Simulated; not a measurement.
# Cr3In3Eu3, PBE +U: a self-consistent calculation at fixed positions

Program: an electronic-structure code (development build), plane waves with its own PAW datasets. The cell is a known structure type with other elements put in, at an estimated volume. It was generated, and needn't be a real material.

## Input

Lengths are in Å, energies in eV and positions fractional. Keys for the starting density, mixing and convergence are left out.

```yaml
crystal:
  lattice:
    - [7.55908419, 0.0, 0.0]
    - [-3.77954259, 6.54636071, 0.0]
    - [0.0, 0.0, 3.96806579]
  atoms:
    - { symbol: Cr, position: [0.3333, 0.6667, 0.0], spin: 3.0 }
    - { symbol: Cr, position: [0.6667, 0.3333, 0.0], spin: 3.0 }
    - { symbol: Cr, position: [0.0, 0.0, 0.5], spin: 3.0 }
    - { symbol: In, position: [0.245, 0.0, 0.0] }
    - { symbol: In, position: [0.755, 0.755, 0.0] }
    - { symbol: In, position: [0.0, 0.245, 0.0] }
    - { symbol: Eu, position: [0.585, 0.0, 0.5], spin: 7.0 }
    - { symbol: Eu, position: [0.415, 0.415, 0.5], spin: 7.0 }
    - { symbol: Eu, position: [0.0, 0.585, 0.5], spin: 7.0 }
kpoints:
  mp_grid: { grid: [3, 3, 5], shift: [0.0, 0.0, 0.5] }
magnetization:
  spin_polarized: true
scf:
  occupations: { method: fermi_dirac }
hamiltonian:
  pseudopotentials: { kind: paw }
  xc: pbe
  hubbard:
    projectors: all-electron-ortho-atomic
    sites:
      - { species: Cr, l: d, u: 3.06, j: 0.57 }
      - { species: Eu, l: f, u: 3.5, j: 0.67 }
basis:
  ecutwfc: 420
```

## Result

- Free energy: -53220.1115 eV per cell, -5913.3457 eV per atom (its zero depends on the PAW datasets)
- Energy extrapolated to zero smearing: -53220.0016 eV per cell
- Valence electrons: 132
- k-points at the start of the run: 12
- Spin: collinear
- Total spin moment of the cell: about 8.2 μB

Electrons near each atom are the smooth valence density's integral over a sphere (radii in Å: Cr 1.40, In 1.40, Eu 1.40). The spheres may overlap, only waves up to 11 Å⁻¹ are summed, and the values aren't ionic charges. The spin moments are the program's own, from other spheres that don't overlap.

| Atom | Electrons | Spin moment, μB |
|---|---|---|
| Cr 1 | 13.18 | -4.00 |
| Cr 2 | 13.18 | -4.00 |
| Cr 3 | 13.33 | -3.83 |
| In 4 | 11.67 | 0.02 |
| In 5 | 11.66 | 0.02 |
| In 6 | 11.67 | 0.02 |
| Eu 7 | 14.97 | 6.76 |
| Eu 8 | 14.97 | 6.76 |
| Eu 9 | 14.97 | 6.76 |

Long-wave Fourier components of the smooth valence density, as its integral over the cell times exp(-iG·r), in electrons:

| h k l | d, Å | Re | Im |
|---|---|---|---|
| 1 0 0 | 6.546 | 1.45 | 0.00 |
| 0 1 0 | 6.546 | 1.45 | 0.00 |
| 1 -1 0 | 6.546 | 1.43 | 0.00 |
| 0 0 1 | 3.968 | 2.95 | 0.00 |
| 1 1 0 | 3.780 | 9.29 | 4.46 |
| 2 -1 0 | 3.780 | 9.29 | -4.47 |
| 1 -2 0 | 3.780 | 9.29 | 4.47 |
| 0 1 1 | 3.393 | -3.63 | 0.00 |
| 0 1 -1 | 3.393 | -3.63 | 0.00 |
| 1 0 1 | 3.393 | -3.63 | 0.00 |
| 1 0 -1 | 3.393 | -3.63 | 0.00 |
| 1 -1 1 | 3.393 | -3.64 | 0.00 |
| 1 -1 -1 | 3.393 | -3.64 | 0.00 |
| 2 0 0 | 3.273 | 12.4 | 0.00 |

This state isn't known to be the ground state.
